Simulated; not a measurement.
# SbAgMg, a composed functional: a self-consistent calculation at fixed positions

Program: an electronic-structure code (development build), plane waves with its own PAW datasets. The cell is a known structure type with other elements put in, at an estimated volume. It was generated, and needn't be a real material.

## Input

Lengths are in Å, energies in eV and positions fractional. Keys for the starting density, mixing and convergence are left out.

```yaml
crystal:
  lattice:
    - [0.0, 3.313676, 3.313676]
    - [3.313676, 0.0, 3.313676]
    - [3.313676, 3.313676, 0.0]
  atoms:
    - { symbol: Sb, position: [0.0, 0.0, 0.0] }
    - { symbol: Ag, position: [0.25, 0.25, 0.25] }
    - { symbol: Mg, position: [0.5, 0.5, 0.5] }
kpoints:
  mp_grid: { grid: [3, 3, 3], shift: [0, 0, 0] }
magnetization:
  spin_polarized: false
scf:
  occupations: { method: fermi_dirac }
hamiltonian:
  pseudopotentials: { kind: paw }
  xc:
    exchange: pbe
    correlation: pbe
    exx: { coeff: 0.244, omega: 0.17 }
basis:
  ecutwfc: 420
```

## Result

The hybrid ran on the mesh above. Its free energy and density were then corrected to a 5×5×5 mesh, by adding the change that a PBE run showed between the two meshes.

- Free energy: -16007.1881 eV per cell, -5335.7294 eV per atom (its zero depends on the PAW datasets)
- Valence electrons: 44
- k-points at the start of the run: 4
- Spin: not polarised

Electrons near each atom are the smooth valence density's integral over a sphere (radii in Å: Sb 1.40, Ag 1.40, Mg 1.40). The spheres may overlap, only waves up to 11 Å⁻¹ are summed, and the values aren't ionic charges.

| Atom | Electrons |
|---|---|
| Sb 1 | 13.10 |
| Ag 2 | 18.17 |
| Mg 3 | 8.74 |

Long-wave Fourier components of the smooth valence density, as the integral over the cell of the density times exp(-iG·r), in electrons:

| h k l | d, Å | Re | Im |
|---|---|---|---|
| 0 0 1 | 3.826 | 2.86 | -14.6 |
| 0 1 0 | 3.826 | 2.86 | -14.6 |
| 1 0 0 | 3.826 | 2.86 | -14.6 |
| 1 1 1 | 3.826 | 2.86 | 14.6 |
| 0 1 1 | 3.314 | 3.40 | 0.00 |
| 1 0 1 | 3.314 | 3.40 | 0.00 |
| 1 1 0 | 3.314 | 3.40 | 0.00 |
| 0 1 -1 | 2.343 | 23.3 | 0.00 |
| 1 0 -1 | 2.343 | 23.3 | 0.00 |
| 1 1 2 | 2.343 | 23.3 | 0.00 |
| 1 2 1 | 2.343 | 23.3 | 0.00 |
| 1 -1 0 | 2.343 | 23.3 | 0.00 |
| 2 1 1 | 2.343 | 23.3 | 0.00 |
| 0 1 2 | 1.998 | 0.05 | 8.28 |

This state isn't known to be the ground state.
